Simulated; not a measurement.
# Rb3F6Tl, r2SCAN: a self-consistent calculation at fixed positions

Program: an electronic-structure code (development build), plane waves with its own PAW datasets. The cell is a slab in vacuum. It was generated, and needn't be a real material.

## Input

Lengths are in Å, energies in eV and positions fractional. Keys for the starting density, mixing and convergence are left out.

```yaml
crystal:
  lattice:
    - [6.580208, 0.0, 0.0]
    - [3.322244, 5.736829, 0.0]
    - [0.0, 0.0, 16.108091]
  atoms:
    - { symbol: Rb, position: [0.171043, 0.203713, 0.299238] }
    - { symbol: F, position: [0.00577, 0.612314, 0.205289] }
    - { symbol: F, position: [0.714413, 0.144707, 0.06139] }
    - { symbol: Rb, position: [0.206304, 0.209038, 0.050747] }
    - { symbol: Rb, position: [0.542948, 0.517824, 0.21254] }
    - { symbol: F, position: [0.178632, 0.866197, 0.131672] }
    - { symbol: F, position: [0.76122, 0.064644, 0.226323] }
    - { symbol: F, position: [0.588111, 0.861668, 0.130214] }
    - { symbol: F, position: [0.976922, 0.665963, 0.030387] }
    - { symbol: Tl, position: [0.870747, 0.865209, 0.132649] }
kpoints:
  mp_grid: { grid: [3, 3, 1], shift: [0.5, 0.0, 0.0] }
magnetization:
  spin_polarized: false
scf:
  occupations: { method: fermi_dirac, width: 0.0142 }
  lower_state_search: "off"
hamiltonian:
  pseudopotentials: { kind: paw }
  xc: r2scan
basis:
  ecutwfc: 500
```

## Result

- Free energy: -26153.2461 eV per cell, -2615.3246 eV per atom (its zero depends on the PAW datasets)
- Energy extrapolated to zero smearing: -26153.2461 eV per cell
- Valence electrons: 82
- k-points at the start of the run: 5
- Spin: not polarised

Electrons near each atom are the smooth valence density's integral over a sphere (radii in Å: Rb 1.40, F 0.96, Tl 1.40). The spheres may overlap, only waves up to 11 Å⁻¹ are summed, and the values aren't ionic charges.

| Atom | Electrons |
|---|---|
| Rb 1 | 7.43 |
| F 2 | 6.83 |
| F 3 | 6.77 |
| Rb 4 | 7.47 |
| Rb 5 | 7.47 |
| F 6 | 6.77 |
| F 7 | 6.82 |
| F 8 | 6.84 |
| F 9 | 6.77 |
| Tl 10 | 12.57 |

Long-wave Fourier components of the smooth valence density, as its integral over the cell times exp(-iG·r), in electrons:

| h k l | d, Å | Re | Im |
|---|---|---|---|
| 0 0 1 | 16.108 | 42.4 | -56.4 |
| 0 0 2 | 8.054 | -10.1 | -42.4 |
| 0 1 0 | 5.737 | 14.5 | 7.86 |
| 1 1 0 | 5.722 | -6.95 | 16.7 |
| 1 0 0 | 5.694 | 15.3 | 8.40 |
| 0 1 1 | 5.404 | 16.2 | 0.12 |
| 0 1 -1 | 5.404 | 3.61 | 19.1 |
| 1 1 1 | 5.392 | 5.56 | 15.5 |
| 1 1 -1 | 5.392 | -14.1 | 12.2 |
| 0 0 3 | 5.369 | -13.2 | -9.89 |
| 1 0 1 | 5.369 | 15.8 | -0.78 |
| 1 0 -1 | 5.369 | 2.32 | 15.3 |
| 0 1 2 | 4.673 | 19.4 | -14.2 |
| 0 1 -2 | 4.673 | -14.8 | 11.0 |

This state isn't known to be the ground state.
